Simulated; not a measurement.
# Ti2O4, HSE06: a self-consistent calculation at fixed positions

Program: an electronic-structure code (development build), plane waves with its own PAW datasets. The cell is strained, with displaced atoms. It was generated, and needn't be a real material.

## Input

Lengths are in Å, energies in eV and positions fractional. Keys for the starting density, mixing and convergence are left out.

```yaml
crystal:
  lattice:
    - [-1.93118591, 1.93857957, 4.85918093]
    - [1.93848521, -1.90538963, 4.84889001]
    - [1.93365736, 1.90786108, -4.84598872]
  atoms:
    - { symbol: Ti, position: [0.98288517, 0.9843984, 0.98026248], spin: 1.0 }
    - { symbol: Ti, position: [0.7427855, 0.24984449, 0.49033009], spin: 1.0 }
    - { symbol: O, position: [0.16529746, 0.16868559, 0.98757997] }
    - { symbol: O, position: [0.92979519, 0.41904713, 0.48559858] }
    - { symbol: O, position: [0.57409373, 0.06314448, 0.48920006] }
    - { symbol: O, position: [0.81307906, 0.83738343, 0.00840763] }
kpoints:
  mp_grid: { grid: [3, 3, 4], shift: [0, 0, 0] }
magnetization:
  spin_polarized: true
scf:
  occupations: { method: gaussian, width: 0.0262 }
hamiltonian:
  pseudopotentials: { kind: paw }
  xc: hse06
basis:
  ecutwfc: 420
```

## Result

The hybrid ran on the mesh above. Its free energy and density were then corrected to a 5×5×7 mesh, by adding the change that a PBE run showed between the two meshes.

- Free energy: -7272.2545 eV per cell, -1212.0424 eV per atom (its zero depends on the PAW datasets)
- Valence electrons: 48
- k-points at the start of the run: 19
- Spin: collinear, with every site's spin moment under 0.01 μB

Electrons near each atom are the smooth valence density's integral over a sphere (radii in Å: Ti 1.40, O 0.95). The spheres may overlap, only waves up to 11 Å⁻¹ are summed, and the values aren't ionic charges.

| Atom | Electrons |
|---|---|
| Ti 1 | 12.64 |
| Ti 2 | 12.43 |
| O 3 | 5.87 |
| O 4 | 5.89 |
| O 5 | 5.88 |
| O 6 | 5.94 |

Long-wave Fourier components of the smooth valence density, as its integral over the cell times exp(-iG·r), in electrons:

| h k l | d, Å | Re | Im |
|---|---|---|---|
| 1 1 -1 | 4.854 | 0.28 | 0.37 |
| 0 1 0 | 3.598 | 13.3 | -11.7 |
| 1 0 -1 | 3.595 | 11.4 | -12.2 |
| 1 0 0 | 3.584 | 12.1 | 13.5 |
| 0 1 -1 | 3.568 | 13.0 | 11.9 |
| 0 0 1 | 2.731 | -0.03 | -0.14 |
| 1 -1 0 | 2.727 | -0.02 | 1.09 |
| 1 2 -1 | 2.485 | -1.71 | -0.75 |
| 2 1 -1 | 2.485 | -1.31 | 2.05 |
| 2 1 -2 | 2.481 | -2.42 | -1.92 |
| 1 2 -2 | 2.468 | -1.79 | 2.00 |
| 2 2 -2 | 2.427 | 7.70 | 0.74 |
| 1 1 0 | 2.386 | 2.75 | 1.07 |
| 2 0 -1 | 2.381 | 2.07 | 0.59 |

This state isn't known to be the ground state. A hybrid can settle in a wrong state on a partly filled d or f shell, so these values are doubtful.
